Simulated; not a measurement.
# Ir4Lu4Ge3Rh, a composed functional: a self-consistent calculation at fixed positions

Program: an electronic-structure code (development build), plane waves with its own PAW datasets. The cell is a crystal's, with a point defect. It was generated, and needn't be a real material.

## Input

Lengths are in Å, energies in eV and positions fractional. Keys for the starting density, mixing and convergence are left out.

```yaml
crystal:
  lattice:
    - [6.508054, -0.029644, -0.003082]
    - [-0.018642, 4.127139, -0.000398]
    - [-0.00348, -0.000714, 7.376237]
  atoms:
    - { symbol: Ir, position: [0.34956, 0.220634, 0.432998] }
    - { symbol: Ir, position: [0.173775, 0.723331, 0.936964] }
    - { symbol: Ir, position: [0.828319, 0.272193, 0.050867] }
    - { symbol: Ir, position: [0.647385, 0.750875, 0.558299] }
    - { symbol: Lu, position: [0.983306, 0.224988, 0.693096] }
    - { symbol: Lu, position: [0.519556, 0.702284, 0.204824] }
    - { symbol: Lu, position: [0.484819, 0.251803, 0.797506] }
    - { symbol: Lu, position: [0.011226, 0.710456, 0.335328] }
    - { symbol: Ge, position: [0.207049, 0.212276, 0.105223] }
    - { symbol: Ge, position: [0.316217, 0.74096, 0.611409] }
    - { symbol: Ge, position: [0.725023, 0.261435, 0.373178] }
    - { symbol: Rh, position: [0.776034, 0.776573, 0.882772] }
kpoints:
  mp_grid: { grid: [3, 4, 3], shift: [0.5, 0.0, 0.5] }
magnetization:
  spin_polarized: false
scf:
  occupations: { method: fermi_dirac }
  lower_state_search: "off"
hamiltonian:
  pseudopotentials: { kind: paw }
  xc: { exchange: r2scan, correlation: pbesol }
basis:
  ecutwfc: 500
```

## Result

- Free energy: -126225.0661 eV per cell, -10518.7555 eV per atom (its zero depends on the PAW datasets)
- Energy extrapolated to zero smearing: -126224.9608 eV per cell
- Valence electrons: 227
- k-points at the start of the run: 19
- Spin: not polarised

Electrons near each atom are the smooth valence density's integral over a sphere (radii in Å: Ir 1.40, Lu 1.40, Ge 1.40, Rh 1.40). The spheres may overlap, only waves up to 11 Å⁻¹ are summed, and the values aren't ionic charges.

| Atom | Electrons |
|---|---|
| Ir 1 | 16.38 |
| Ir 2 | 16.28 |
| Ir 3 | 16.35 |
| Ir 4 | 16.56 |
| Lu 5 | 23.06 |
| Lu 6 | 23.18 |
| Lu 7 | 23.18 |
| Lu 8 | 23.05 |
| Ge 9 | 13.56 |
| Ge 10 | 13.99 |
| Ge 11 | 13.71 |
| Rh 12 | 16.79 |

Long-wave Fourier components of the smooth valence density, as its integral over the cell times exp(-iG·r), in electrons:

| h k l | d, Å | Re | Im |
|---|---|---|---|
| 0 0 1 | 7.376 | -3.39 | 3.64 |
| 1 0 0 | 6.508 | -5.03 | 4.88 |
| 1 0 -1 | 4.882 | 5.94 | 1.51 |
| 1 0 1 | 4.878 | 6.11 | 1.78 |
| 0 1 0 | 4.127 | -6.07 | 0.96 |
| 0 0 2 | 3.688 | -15.6 | 9.18 |
| 0 1 -1 | 3.602 | -23.9 | -14.8 |
| 0 1 1 | 3.601 | 21.6 | 6.93 |
| 1 -1 0 | 3.500 | 3.07 | 1.28 |
| 1 1 0 | 3.471 | 1.87 | -5.30 |
| 2 0 0 | 3.254 | 15.8 | 3.16 |
| 1 0 -2 | 3.210 | 17.1 | -8.29 |
| 1 0 2 | 3.207 | -4.05 | 2.40 |
| 1 -1 -1 | 3.162 | 7.84 | -0.75 |

This state isn't known to be the ground state.
